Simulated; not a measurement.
# Cs2Sm2Mn2Na6, a composed functional: a self-consistent calculation at fixed positions

Program: an electronic-structure code (development build), plane waves with its own PAW datasets. The cell is a slab in vacuum. It was generated, and needn't be a real material.

## Input

Lengths are in Å, energies in eV and positions fractional. Keys for the starting density, mixing and convergence are left out.

```yaml
crystal:
  lattice:
    - [10.899166, 0.0, 0.0]
    - [0.03807, 4.175612, 0.0]
    - [0.0, 0.0, 19.16939]
  atoms:
    - { symbol: Cs, position: [0.765381, 0.077217, 0.291965] }
    - { symbol: Cs, position: [0.253599, 0.579338, 0.271719] }
    - { symbol: Sm, position: [0.008644, 0.064603, 0.07639] }
    - { symbol: Sm, position: [0.499637, 0.093657, 0.074369] }
    - { symbol: Mn, position: [0.75061, 0.574417, 0.108256] }
    - { symbol: Mn, position: [0.254663, 0.581099, 0.040557] }
    - { symbol: Na, position: [0.954088, 0.562894, 0.177163] }
    - { symbol: Na, position: [0.446338, 0.063326, 0.396167] }
    - { symbol: Na, position: [0.068241, 0.078512, 0.395319] }
    - { symbol: Na, position: [0.561253, 0.551242, 0.176045] }
    - { symbol: Na, position: [0.749463, 0.070533, 0.025248] }
    - { symbol: Na, position: [0.251398, 0.066255, 0.123526] }
kpoints:
  mp_grid: { grid: [2, 4, 1], shift: [0.5, 0.5, 0.0] }
magnetization:
  spin_polarized: false
scf:
  occupations: { method: fermi_dirac, width: 0.0246 }
hamiltonian:
  pseudopotentials: { kind: paw }
  xc: { exchange: r2scan, correlation: pbesol }
basis:
  ecutwfc: 500
```

## Result

- Free energy: -44661.0988 eV per cell, -3721.7582 eV per atom (its zero depends on the PAW datasets)
- Energy extrapolated to zero smearing: -44661.0937 eV per cell
- Valence electrons: 134
- k-points at the start of the run: 4
- Spin: not polarised

Electrons near each atom are the smooth valence density's integral over a sphere (radii in Å: Cs 1.40, Sm 1.40, Mn 1.40, Na 1.40). The spheres may overlap, only waves up to 11 Å⁻¹ are summed, and the values aren't ionic charges.

| Atom | Electrons |
|---|---|
| Cs 1 | 6.70 |
| Cs 2 | 6.71 |
| Sm 3 | 13.73 |
| Sm 4 | 13.73 |
| Mn 5 | 14.15 |
| Mn 6 | 13.99 |
| Na 7 | 8.44 |
| Na 8 | 8.18 |
| Na 9 | 8.19 |
| Na 10 | 8.46 |
| Na 11 | 8.45 |
| Na 12 | 8.52 |

Long-wave Fourier components of the smooth valence density, as its integral over the cell times exp(-iG·r), in electrons:

| h k l | d, Å | Re | Im |
|---|---|---|---|
| 0 0 1 | 19.169 | 59.4 | -78.9 |
| 1 0 0 | 10.899 | 0.09 | -1.64 |
| 0 0 2 | 9.585 | 20.8 | -47.8 |
| 1 0 1 | 9.475 | 0.97 | 4.89 |
| 1 0 -1 | 9.475 | -1.74 | 6.29 |
| 1 0 2 | 7.197 | 7.81 | -6.24 |
| 1 0 -2 | 7.197 | -10.8 | -6.14 |
| 0 0 3 | 6.390 | 6.75 | -59.6 |
| 1 0 3 | 5.512 | -5.99 | -7.68 |
| 1 0 -3 | 5.512 | 4.73 | -9.75 |
| 2 0 0 | 5.449 | -5.36 | -1.16 |
| 2 0 1 | 5.242 | -16.1 | 0.03 |
| 2 0 -1 | 5.242 | -14.8 | -0.73 |
| 0 0 4 | 4.792 | -24.6 | -29.4 |

This state isn't known to be the ground state.
